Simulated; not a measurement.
# OH2, r2SCAN: a self-consistent calculation at fixed positions

Program: an electronic-structure code (development build), plane waves with its own PAW datasets. The system is an isolated atom, molecule or cluster in a periodic box.

## Input

Lengths are in Å, energies in eV and positions fractional. Keys for the starting density, mixing and convergence are left out.

```yaml
crystal:
  lattice:
    - [10.815843, 0.0, 0.0]
    - [0.0, 11.987902, 0.0]
    - [0.0, 0.0, 11.290922]
  atoms:
    - { symbol: O, position: [0.48363866, 0.511910657, 0.536711039] }
    - { symbol: H, position: [0.51636134, 0.563646787, 0.463288961] }
    - { symbol: H, position: [0.484420952, 0.436353213, 0.478213505] }
kpoints:
  mp_grid: { grid: [1, 1, 1], shift: [0.0, 0.0, 0.0] }
magnetization:
  spin_polarized: false
scf:
  occupations: { method: gaussian, width: 0.0213 }
  lower_state_search: "off"
hamiltonian:
  pseudopotentials: { kind: paw }
  xc: r2scan
basis:
  ecutwfc: 500
```

## Result

- Free energy: -599.5269 eV per cell, -199.8423 eV per atom (its zero depends on the PAW datasets)
- Energy extrapolated to zero smearing: -599.5269 eV per cell
- Valence electrons: 8
- k-points at the start of the run: 1
- Spin: not polarised

Electrons near each atom are the smooth valence density's integral over a sphere (radii in Å: O 0.95, H 0.66). The spheres may overlap, only waves up to 11 Å⁻¹ are summed, and the values aren't ionic charges.

| Atom | Electrons |
|---|---|
| O 1 | 5.72 |
| H 2 | 0.79 |
| H 3 | 0.75 |

Long-wave Fourier components of the smooth valence density, as its integral over the cell times exp(-iG·r), in electrons:

| h k l | d, Å | Re | Im |
|---|---|---|---|
| 0 1 0 | 11.988 | -7.68 | 0.48 |
| 0 0 1 | 11.291 | -7.58 | 1.20 |
| 1 0 0 | 10.816 | -7.69 | -0.65 |
| 0 1 1 | 8.219 | 7.21 | -1.63 |
| 0 1 -1 | 8.219 | 7.37 | 0.74 |
| 1 1 0 | 8.030 | 7.41 | 0.17 |
| 1 -1 0 | 8.030 | 7.38 | 1.09 |
| 1 0 1 | 7.811 | 7.43 | -0.54 |
| 1 0 -1 | 7.811 | 7.16 | 1.77 |
| 1 1 1 | 6.544 | -7.08 | 0.99 |
| 1 1 -1 | 6.544 | -6.97 | -1.33 |
| 1 -1 1 | 6.544 | -7.22 | 0.09 |
| 1 -1 -1 | 6.544 | -6.80 | -2.15 |
| 0 2 0 | 5.994 | 6.84 | -0.88 |

This state isn't known to be the ground state.
